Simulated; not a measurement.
# Br4Rb2I2Pd, PBEsol with spin-orbit coupling: a self-consistent calculation at fixed positions

Program: an electronic-structure code (development build), plane waves with its own PAW datasets. The cell is strained, with displaced atoms. It was generated, and needn't be a real material.

## Input

Lengths are in Å, energies in eV and positions fractional. Keys for the starting density, mixing and convergence are left out.

```yaml
crystal:
  lattice:
    - [-4.117024, 4.37877, 4.45823]
    - [4.188159, -4.173524, 4.33323]
    - [4.183653, 4.240153, -4.266928]
  atoms:
    - { symbol: Br, position: [0.189676, 0.20176, 0.39353] }
    - { symbol: Br, position: [0.213939, 0.791514, 0.005833] }
    - { symbol: Br, position: [0.804331, 0.787319, 0.594425] }
    - { symbol: Br, position: [0.807457, 0.184377, 0.975327] }
    - { symbol: Rb, position: [0.257061, 0.775752, 0.505577] }
    - { symbol: Rb, position: [0.748155, 0.248769, 0.508058] }
    - { symbol: I, position: [0.350406, 0.346011, 0.998249] }
    - { symbol: I, position: [0.639069, 0.647731, 0.020095] }
    - { symbol: Pd, position: [0.00352, 0.018872, 0.004301] }
kpoints:
  mp_grid: { grid: [3, 3, 3], shift: [0.5, 0.5, 0.0] }
magnetization:
  noncollinear: true
  spin_orbit: true
scf:
  occupations: { method: fermi_dirac }
hamiltonian:
  pseudopotentials: { kind: paw_fr }
  xc: pbesol
basis:
  ecutwfc: 420
```

## Result

- Free energy: -39168.5230 eV per cell, -4352.0581 eV per atom (its zero depends on the PAW datasets)
- Energy extrapolated to zero smearing: -39168.5218 eV per cell
- Valence electrons: 98
- k-points at the start of the run: 14
- Spin: spinor wavefunctions, with every site's spin moment under 0.01 μB

Electrons near each atom are the smooth valence density's integral over a sphere (radii in Å: Br 1.40, Rb 1.40, I 1.40, Pd 1.40). The spheres may overlap, only waves up to 11 Å⁻¹ are summed, and the values aren't ionic charges.

| Atom | Electrons |
|---|---|
| Br 1 | 6.14 |
| Br 2 | 6.04 |
| Br 3 | 6.07 |
| Br 4 | 6.33 |
| Rb 5 | 7.43 |
| Rb 6 | 7.43 |
| I 7 | 15.15 |
| I 8 | 15.15 |
| Pd 9 | 17.57 |

Long-wave Fourier components of the smooth valence density, as its integral over the cell times exp(-iG·r), in electrons:

| h k l | d, Å | Re | Im |
|---|---|---|---|
| 1 0 0 | 6.293 | 4.85 | -1.13 |
| 0 1 0 | 6.107 | 6.69 | -1.86 |
| 0 0 1 | 6.048 | 33.2 | -1.18 |
| 0 1 -1 | 6.014 | 2.67 | -2.78 |
| 1 0 -1 | 6.013 | 4.23 | -2.33 |
| 1 -1 0 | 5.957 | 33.2 | 2.18 |
| 1 1 -1 | 4.392 | 15.4 | -2.00 |
| 1 -1 1 | 4.306 | 36.7 | 0.56 |
| 1 -1 -1 | 4.185 | 36.1 | 6.43 |
| 1 1 0 | 3.629 | 18.0 | -3.43 |
| 1 0 1 | 3.592 | -4.62 | -0.71 |
| 2 0 -1 | 3.570 | 20.8 | 0.50 |
| 2 -1 0 | 3.535 | -4.80 | 1.52 |
| 0 1 1 | 3.521 | -2.78 | -1.36 |

This state isn't known to be the ground state.
